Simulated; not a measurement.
# Ni2TiSn, a composed functional: a self-consistent calculation at fixed positions

Program: an electronic-structure code (development build), plane waves with its own PAW datasets. The cell is a known structure type with other elements put in, then strained and with its atoms displaced. It was generated, and needn't be a real material.

## Input

Lengths are in Å, energies in eV and positions fractional. Keys for the starting density, mixing and convergence are left out.

```yaml
crystal:
  lattice:
    - [0.058652, 3.018169, 3.041507]
    - [3.112568, -0.055157, 3.155317]
    - [2.994968, 3.014378, 0.062443]
  atoms:
    - { symbol: Ni, position: [0.18934, 0.298865, 0.291854] }
    - { symbol: Ni, position: [0.766906, 0.780713, 0.799406] }
    - { symbol: Ti, position: [0.550233, 0.463118, 0.504214] }
    - { symbol: Sn, position: [0.934653, 0.965871, 0.003972] }
kpoints:
  mp_grid: { grid: [5, 5, 5], shift: [0.5, 0.5, 0.0] }
magnetization:
  spin_polarized: false
scf:
  occupations: { method: fermi_dirac }
  lower_state_search: "off"
hamiltonian:
  pseudopotentials: { kind: paw }
  xc: { exchange: rpw86, correlation: pbe }
basis:
  ecutwfc: 420
```

## Result

- Free energy: -20326.2518 eV per cell, -5081.5630 eV per atom (its zero depends on the PAW datasets)
- Energy extrapolated to zero smearing: -20326.2105 eV per cell
- Valence electrons: 62
- k-points at the start of the run: 63
- Spin: not polarised

Electrons near each atom are the smooth valence density's integral over a sphere (radii in Å: Ni 1.38, Ti 1.40, Sn 1.40). The spheres may overlap, only waves up to 11 Å⁻¹ are summed, and the values aren't ionic charges.

| Atom | Electrons |
|---|---|
| Ni 1 | 18.06 |
| Ni 2 | 18.41 |
| Ti 3 | 11.23 |
| Sn 4 | 13.09 |

Long-wave Fourier components of the smooth valence density, as the integral over the cell of the density times exp(-iG·r), in electrons:

| h k l | d, Å | Re | Im |
|---|---|---|---|
| 0 1 0 | 3.626 | -0.54 | 0.50 |
| 1 1 1 | 3.540 | -6.22 | 8.54 |
| 1 0 0 | 3.450 | 7.66 | 7.17 |
| 0 0 1 | 3.444 | 1.71 | -0.20 |
| 1 1 0 | 3.063 | -12.8 | 7.32 |
| 1 0 1 | 3.043 | -11.6 | 4.59 |
| 0 1 1 | 3.020 | -8.26 | 17.2 |
| 1 2 1 | 2.215 | 27.3 | -8.66 |
| 0 1 -1 | 2.176 | 33.1 | 3.56 |
| 1 -1 0 | 2.164 | 29.9 | 6.45 |
| 2 1 1 | 2.142 | 26.9 | -2.52 |
| 1 1 2 | 2.124 | 26.3 | -11.2 |
| 1 0 -1 | 2.091 | 29.2 | 9.63 |
| 1 2 0 | 1.885 | -3.70 | 3.82 |

This state isn't known to be the ground state. Spin polarisation was switched off, and a magnetic state may lie much lower.
